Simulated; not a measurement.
# ZrOs, r2SCAN: a self-consistent calculation at fixed positions

Program: an electronic-structure code (development build), plane waves with its own PAW datasets. The cell matches entry 1523503 of the Crystallography Open Database, at 0.980 times its volume per atom.

## Input

Lengths are in Å, energies in eV and positions fractional. Keys for the starting density, mixing and convergence are left out.

```yaml
crystal:
  lattice:
    - [3.241343, 0.0, 0.0]
    - [0.0, 3.241343, 0.0]
    - [0.0, 0.0, 3.241343]
  atoms:
    - { symbol: Zr, position: [0.5, 0.5, 0.5] }
    - { symbol: Os, position: [0.0, 0.0, 0.0] }
kpoints:
  mp_grid: { grid: [6, 6, 6], shift: [0.5, 0.5, 0.5] }
magnetization:
  spin_polarized: false
scf:
  occupations: { method: fermi_dirac }
  lower_state_search: "off"
hamiltonian:
  pseudopotentials: { kind: paw }
  xc: r2scan
basis:
  ecutwfc: 500
```

## Result

- Free energy: -15593.9045 eV per cell, -7796.9522 eV per atom (its zero depends on the PAW datasets)
- Energy extrapolated to zero smearing: -15593.8938 eV per cell
- Valence electrons: 28
- k-points at the start of the run: 10
- Spin: not polarised

Electrons near each atom are the smooth valence density's integral over a sphere (radii in Å: Zr 1.40, Os 1.40). The spheres may overlap, only waves up to 11 Å⁻¹ are summed, and the values aren't ionic charges.

| Atom | Electrons |
|---|---|
| Zr 1 | 10.27 |
| Os 2 | 14.99 |

Long-wave Fourier components of the smooth valence density, as its integral over the cell times exp(-iG·r), in electrons:

| h k l | d, Å | Re | Im |
|---|---|---|---|
| 0 0 1 | 3.241 | 3.39 | 0.00 |
| 0 1 0 | 3.241 | 3.39 | 0.00 |
| 1 0 0 | 3.241 | 3.39 | 0.00 |
| 0 1 1 | 2.292 | 10.4 | 0.00 |
| 0 1 -1 | 2.292 | 10.4 | 0.00 |
| 1 0 1 | 2.292 | 10.4 | 0.00 |
| 1 0 -1 | 2.292 | 10.4 | 0.00 |
| 1 1 0 | 2.292 | 10.4 | 0.00 |
| 1 -1 0 | 2.292 | 10.4 | 0.00 |
| 1 1 1 | 1.871 | 1.66 | 0.00 |
| 1 1 -1 | 1.871 | 1.66 | 0.00 |
| 1 -1 1 | 1.871 | 1.66 | 0.00 |
| 1 -1 -1 | 1.871 | 1.66 | 0.00 |
| 0 0 2 | 1.621 | 4.96 | 0.00 |

This state isn't known to be the ground state.
